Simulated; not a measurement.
# Ca2Al2F10O, a composed functional: a self-consistent calculation at fixed positions

Program: an electronic-structure code (development build), plane waves with its own PAW datasets. The cell is a crystal's, with a point defect. It was generated, and needn't be a real material.

## Input

Lengths are in Å, energies in eV and positions fractional. Keys for the starting density, mixing and convergence are left out.

```yaml
crystal:
  lattice:
    - [4.492466, 2.993883, -0.089059]
    - [4.62589, -3.177892, -0.031415]
    - [3.347627, -0.004938, -6.715159]
  atoms:
    - { symbol: Ca, position: [0.537426, 0.433619, 0.759156] }
    - { symbol: Ca, position: [0.479782, 0.539335, 0.26265] }
    - { symbol: Al, position: [0.995756, 0.988612, 0.016314] }
    - { symbol: Al, position: [0.986644, 0.982264, 0.51357] }
    - { symbol: F, position: [0.965815, 0.030499, 0.755377] }
    - { symbol: F, position: [0.062108, 0.944585, 0.244005] }
    - { symbol: F, position: [0.717617, 0.300643, 0.032356] }
    - { symbol: F, position: [0.700305, 0.277778, 0.469515] }
    - { symbol: F, position: [0.313526, 0.70089, 0.962252] }
    - { symbol: F, position: [0.2957, 0.728222, 0.52179] }
    - { symbol: F, position: [0.76805, 0.801406, 0.100448] }
    - { symbol: F, position: [0.197899, 0.261081, 0.381192] }
    - { symbol: F, position: [0.225723, 0.186575, 0.89415] }
    - { symbol: F, position: [0.795568, 0.767017, 0.597681] }
    - { symbol: O, position: [0.67159, 0.965573, 0.341372] }
kpoints:
  mp_grid: { grid: [4, 4, 3], shift: [0.5, 0.0, 0.0] }
magnetization:
  spin_polarized: false
scf:
  occupations: { method: fermi_dirac }
  lower_state_search: "off"
hamiltonian:
  pseudopotentials: { kind: paw }
  xc: { exchange: { rpbe: 0.49, pbe: 0.51 }, correlation: pbesol }
basis:
  ecutwfc: 420
```

## Result

- Free energy: -13420.1639 eV per cell, -894.6776 eV per atom (its zero depends on the PAW datasets)
- Energy extrapolated to zero smearing: -13420.0064 eV per cell
- Valence electrons: 102
- k-points at the start of the run: 24
- Spin: not polarised

Electrons near each atom are the smooth valence density's integral over a sphere (radii in Å: Ca 1.40, Al 1.40, F 0.96, O 0.95). The spheres may overlap, only waves up to 11 Å⁻¹ are summed, and the values aren't ionic charges.

| Atom | Electrons |
|---|---|
| Ca 1 | 8.45 |
| Ca 2 | 8.61 |
| Al 3 | 4.79 |
| Al 4 | 4.44 |
| F 5 | 6.79 |
| F 6 | 6.80 |
| F 7 | 6.79 |
| F 8 | 6.81 |
| F 9 | 6.77 |
| F 10 | 6.81 |
| F 11 | 6.80 |
| F 12 | 6.70 |
| F 13 | 6.80 |
| F 14 | 6.79 |
| O 15 | 5.29 |

Long-wave Fourier components of the smooth valence density, as its integral over the cell times exp(-iG·r), in electrons:

| h k l | d, Å | Re | Im |
|---|---|---|---|
| 0 0 1 | 6.669 | -2.58 | -5.45 |
| 0 1 0 | 5.019 | 4.88 | 1.29 |
| 1 0 0 | 4.802 | -4.46 | 4.91 |
| 0 1 1 | 4.655 | 2.83 | -3.79 |
| 1 0 1 | 4.567 | 2.55 | -0.11 |
| 1 1 1 | 4.494 | 4.74 | -1.04 |
| 1 1 0 | 4.050 | 26.3 | 3.19 |
| 0 1 -1 | 3.576 | -3.57 | 1.07 |
| 1 1 2 | 3.470 | 0.39 | -2.92 |
| 1 0 -1 | 3.455 | -1.77 | -4.12 |
| 0 0 2 | 3.335 | 2.74 | 7.05 |
| 1 0 2 | 3.203 | 16.1 | -3.31 |
| 0 1 2 | 3.201 | 15.4 | 3.21 |
| 1 -1 0 | 3.083 | 21.2 | 2.80 |

This state isn't known to be the ground state.
